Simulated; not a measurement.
# C4Pt2Rb4Au, a composed functional: a self-consistent calculation at fixed positions

Program: an electronic-structure code (development build), plane waves with its own PAW datasets. The cell is a crystal's, with a point defect. It was generated, and needn't be a real material.

## Input

Lengths are in Å, energies in eV and positions fractional. Keys for the starting density, mixing and convergence are left out.

```yaml
crystal:
  lattice:
    - [5.650829, 0.028495, -0.009278]
    - [-2.800737, 4.792143, -0.01842]
    - [-0.018058, -0.051821, 11.036857]
  atoms:
    - { symbol: C, position: [0.015721, 0.013573, 0.187632] }
    - { symbol: C, position: [0.99846, 0.014487, 0.686512] }
    - { symbol: C, position: [0.98342, 0.985648, 0.315508] }
    - { symbol: C, position: [0.97649, 0.013368, 0.821463] }
    - { symbol: Pt, position: [0.002257, 0.999524, 0.000332] }
    - { symbol: Pt, position: [0.018714, 0.004038, 0.495103] }
    - { symbol: Rb, position: [0.357062, 0.67131, 0.130313] }
    - { symbol: Rb, position: [0.342373, 0.684475, 0.632414] }
    - { symbol: Rb, position: [0.659763, 0.361637, 0.370093] }
    - { symbol: Rb, position: [0.662223, 0.326448, 0.859237] }
    - { symbol: Au, position: [0.798562, 0.19733, 0.644042] }
kpoints:
  mp_grid: { grid: [4, 4, 2], shift: [0.0, 0.5, 0.0] }
magnetization:
  spin_polarized: false
scf:
  occupations: { method: gaussian, width: 0.2223 }
  lower_state_search: "off"
hamiltonian:
  pseudopotentials: { kind: paw }
  xc: { exchange: r2scan, correlation: pbesol }
total_charge: -1
basis:
  ecutwfc: 500
```

## Result

- Free energy: -52415.5779 eV per cell, -4765.0525 eV per atom (its zero depends on the PAW datasets)
- Energy extrapolated to zero smearing: -52415.5592 eV per cell
- Valence electrons: 108
- k-points at the start of the run: 16
- Spin: not polarised

Electrons near each atom are the smooth valence density's integral over a sphere (radii in Å: C 1.06, Pt 1.40, Rb 1.40, Au 1.40). The spheres may overlap, only waves up to 11 Å⁻¹ are summed, and the values aren't ionic charges.

| Atom | Electrons |
|---|---|
| C 1 | 3.92 |
| C 2 | 4.05 |
| C 3 | 3.97 |
| C 4 | 3.89 |
| Pt 5 | 17.19 |
| Pt 6 | 17.24 |
| Rb 7 | 7.48 |
| Rb 8 | 7.59 |
| Rb 9 | 7.50 |
| Rb 10 | 7.58 |
| Au 11 | 18.34 |

Long-wave Fourier components of the smooth valence density, as its integral over the cell times exp(-iG·r), in electrons:

| h k l | d, Å | Re | Im |
|---|---|---|---|
| 0 0 1 | 11.036 | -11.6 | 14.3 |
| 0 0 2 | 5.518 | 15.0 | -14.8 |
| 1 0 0 | 4.893 | 33.4 | 14.2 |
| 1 -1 0 | 4.850 | 18.9 | 8.11 |
| 0 1 0 | 4.806 | 35.2 | -14.9 |
| 1 0 -1 | 4.486 | 9.27 | -10.7 |
| 1 0 1 | 4.460 | -14.5 | -4.48 |
| 1 -1 1 | 4.443 | -0.09 | -15.3 |
| 1 -1 -1 | 4.437 | 15.5 | 9.00 |
| 0 1 -1 | 4.422 | -14.6 | 4.56 |
| 0 1 1 | 4.391 | 10.1 | 12.8 |
| 0 0 3 | 3.679 | 12.0 | 3.81 |
| 1 0 -2 | 3.675 | 23.2 | -3.22 |
| 1 0 2 | 3.647 | 13.1 | -7.77 |

This state isn't known to be the ground state.
